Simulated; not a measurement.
# HSiGaCa, PBE: a self-consistent calculation at fixed positions

Program: an electronic-structure code (development build), plane waves with its own PAW datasets. The cell is strained, with displaced atoms. It was generated, and needn't be a real material.

## Input

Lengths are in Å, energies in eV and positions fractional. Keys for the starting density, mixing and convergence are left out.

```yaml
crystal:
  lattice:
    - [4.049316, -0.017568, 0.019181]
    - [-2.039872, 3.531435, -0.026714]
    - [0.02233, -0.023018, 4.715583]
  atoms:
    - { symbol: H, position: [0.641089, 0.316245, 0.911736] }
    - { symbol: Si, position: [0.332068, 0.639688, 0.444974] }
    - { symbol: Ga, position: [0.686208, 0.329131, 0.563776] }
    - { symbol: Ca, position: [0.013396, 0.015159, 0.011223] }
kpoints:
  mp_grid: { grid: [5, 5, 4], shift: [0.0, 0.0, 0.5] }
magnetization:
  spin_polarized: false
scf:
  occupations: { method: fermi_dirac }
  lower_state_search: "off"
hamiltonian:
  pseudopotentials: { kind: paw }
  xc: pbe
basis:
  ecutwfc: 420
```

## Result

- Free energy: -6252.8973 eV per cell, -1563.2243 eV per atom (its zero depends on the PAW datasets)
- Energy extrapolated to zero smearing: -6252.8949 eV per cell
- Valence electrons: 28
- k-points at the start of the run: 50
- Spin: not polarised

Electrons near each atom are the smooth valence density's integral over a sphere (radii in Å: H 0.66, Si 1.40, Ga 1.40, Ca 1.40). The spheres may overlap, only waves up to 11 Å⁻¹ are summed, and the values aren't ionic charges.

| Atom | Electrons |
|---|---|
| H 1 | 0.70 |
| Si 2 | 3.43 |
| Ga 3 | 12.42 |
| Ca 4 | 8.46 |

Long-wave Fourier components of the smooth valence density, as its integral over the cell times exp(-iG·r), in electrons:

| h k l | d, Å | Re | Im |
|---|---|---|---|
| 0 0 1 | 4.715 | -4.18 | 3.35 |
| 1 -1 0 | 3.524 | -0.80 | -6.75 |
| 0 1 0 | 3.522 | 0.17 | -8.71 |
| 1 0 0 | 3.498 | 1.08 | 7.66 |
| 1 -1 1 | 2.840 | 13.8 | 2.52 |
| 0 1 -1 | 2.835 | 5.91 | 7.37 |
| 1 0 1 | 2.814 | 4.69 | -8.48 |
| 0 1 1 | 2.809 | 12.9 | 3.50 |
| 1 -1 -1 | 2.805 | 7.01 | 7.62 |
| 1 0 -1 | 2.805 | 12.1 | -4.94 |
| 0 0 2 | 2.358 | 10.4 | -5.53 |
| 1 -2 0 | 2.039 | 11.1 | -0.88 |
| 2 -1 0 | 2.025 | 10.8 | -2.03 |
| 1 1 0 | 2.024 | 11.0 | -1.18 |

This state isn't known to be the ground state.
